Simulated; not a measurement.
# RuPdSi2Nd, a composed functional: a self-consistent calculation at fixed positions

Program: an electronic-structure code (development build), plane waves with its own PAW datasets. The cell is a crystal's, with a point defect. It was generated, and needn't be a real material.

## Input

Lengths are in Å, energies in eV and positions fractional. Keys for the starting density, mixing and convergence are left out.

```yaml
crystal:
  lattice:
    - [0.021525, 4.122219, 0.015253]
    - [4.127913, 0.021525, 0.046261]
    - [2.019, 2.053501, -4.933605]
  atoms:
    - { symbol: Ru, position: [0.721487, 0.187249, 0.516742] }
    - { symbol: Pd, position: [0.17749, 0.697628, 0.525669] }
    - { symbol: Si, position: [0.365254, 0.446518, 0.239809] }
    - { symbol: Si, position: [0.542349, 0.636193, 0.752972] }
    - { symbol: Nd, position: [0.985016, 0.966036, 0.982365] }
kpoints:
  mp_grid: { grid: [5, 5, 4], shift: [0.5, 0.0, 0.0] }
magnetization:
  spin_polarized: false
scf:
  occupations: { method: fermi_dirac, width: 0.0679 }
  lower_state_search: standard
hamiltonian:
  pseudopotentials: { kind: paw }
  xc: { exchange: r2scan, correlation: pbe }
basis:
  ecutwfc: 500
```

## Result

- Free energy: -21497.7566 eV per cell, -4299.5513 eV per atom (its zero depends on the PAW datasets)
- Energy extrapolated to zero smearing: -21497.6685 eV per cell
- Valence electrons: 56
- k-points at the start of the run: 51
- Spin: not polarised

Electrons near each atom are the smooth valence density's integral over a sphere (radii in Å: Ru 1.40, Pd 1.40, Si 1.40, Nd 1.40). The spheres may overlap, only waves up to 11 Å⁻¹ are summed, and the values aren't ionic charges.

| Atom | Electrons |
|---|---|
| Ru 1 | 15.41 |
| Pd 2 | 17.80 |
| Si 3 | 3.91 |
| Si 4 | 4.18 |
| Nd 5 | 11.59 |

Long-wave Fourier components of the smooth valence density, as its integral over the cell times exp(-iG·r), in electrons:

| h k l | d, Å | Re | Im |
|---|---|---|---|
| 0 0 1 | 4.963 | -17.7 | 4.98 |
| 0 1 0 | 3.841 | 5.40 | 4.80 |
| 1 0 0 | 3.817 | 9.30 | -0.89 |
| 1 0 1 | 3.797 | 3.20 | 2.46 |
| 0 1 1 | 3.781 | 4.78 | 0.99 |
| 1 1 1 | 2.932 | -10.1 | -8.39 |
| 1 -1 0 | 2.901 | -12.7 | 0.95 |
| 0 1 -1 | 2.610 | 6.76 | -1.40 |
| 1 0 -1 | 2.590 | 2.33 | 0.49 |
| 1 0 2 | 2.571 | 7.53 | 0.09 |
| 0 1 2 | 2.554 | 6.97 | 4.03 |
| 1 1 0 | 2.548 | 19.2 | 13.1 |
| 1 -1 1 | 2.517 | 22.5 | -2.96 |
| 1 1 2 | 2.501 | 20.2 | 9.75 |

This state isn't known to be the ground state.
